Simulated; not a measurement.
# Mn2Sr2Br2, a composed functional: a self-consistent calculation at fixed positions

Program: an electronic-structure code (development build), plane waves with its own PAW datasets. The cell is a known structure type with other elements put in, at an estimated volume. It was generated, and needn't be a real material.

## Input

Lengths are in Å, energies in eV and positions fractional. Keys for the starting density, mixing and convergence are left out.

```yaml
crystal:
  lattice:
    - [4.644693, 0.0, 0.0]
    - [0.0, 4.644693, 0.0]
    - [0.0, 0.0, 7.938203]
  atoms:
    - { symbol: Mn, position: [0.0, 0.0, 0.0] }
    - { symbol: Mn, position: [0.5, 0.5, 0.0] }
    - { symbol: Sr, position: [0.5, 0.0, 0.6665] }
    - { symbol: Sr, position: [0.0, 0.5, 0.3335] }
    - { symbol: Br, position: [0.5, 0.0, 0.2056] }
    - { symbol: Br, position: [0.0, 0.5, 0.7944] }
kpoints:
  mp_grid: { grid: [4, 4, 3], shift: [0.0, 0.0, 0.5] }
magnetization:
  spin_polarized: false
scf:
  occupations: { method: gaussian, width: 0.0107 }
  lower_state_search: "off"
hamiltonian:
  pseudopotentials: { kind: paw }
  xc: { exchange: { rpw86: 0.11, b88: 0.89 }, correlation: lda }
basis:
  ecutwfc: 420
```

## Result

- Free energy: -20745.3846 eV per cell, -3457.5641 eV per atom (its zero depends on the PAW datasets)
- Energy extrapolated to zero smearing: -20745.3840 eV per cell
- Valence electrons: 64
- k-points at the start of the run: 12
- Spin: not polarised

Electrons near each atom are the smooth valence density's integral over a sphere (radii in Å: Mn 1.40, Sr 1.40, Br 1.40). The spheres may overlap, only waves up to 11 Å⁻¹ are summed, and the values aren't ionic charges.

| Atom | Electrons |
|---|---|
| Mn 1 | 14.06 |
| Mn 2 | 14.06 |
| Sr 3 | 8.02 |
| Sr 4 | 8.02 |
| Br 5 | 6.09 |
| Br 6 | 6.09 |

Long-wave Fourier components of the smooth valence density, as its integral over the cell times exp(-iG·r), in electrons:

| h k l | d, Å | Re | Im |
|---|---|---|---|
| 0 0 1 | 7.938 | 23.1 | 0.00 |
| 0 1 1 | 4.009 | 0.00 | 2.46 |
| 0 1 -1 | 4.009 | 0.00 | -2.46 |
| 1 0 1 | 4.009 | 0.00 | -2.46 |
| 1 0 -1 | 4.009 | 0.00 | 2.46 |
| 0 0 2 | 3.969 | 10.8 | 0.00 |
| 1 1 0 | 3.284 | 5.17 | 0.00 |
| 1 -1 0 | 3.284 | 5.17 | 0.00 |
| 1 1 1 | 3.035 | 24.2 | 0.00 |
| 1 1 -1 | 3.035 | 24.2 | 0.00 |
| 1 -1 1 | 3.035 | 24.2 | 0.00 |
| 1 -1 -1 | 3.035 | 24.2 | 0.00 |
| 0 1 2 | 3.017 | 0.00 | -10.9 |
| 0 1 -2 | 3.017 | 0.00 | 10.9 |

This state isn't known to be the ground state.
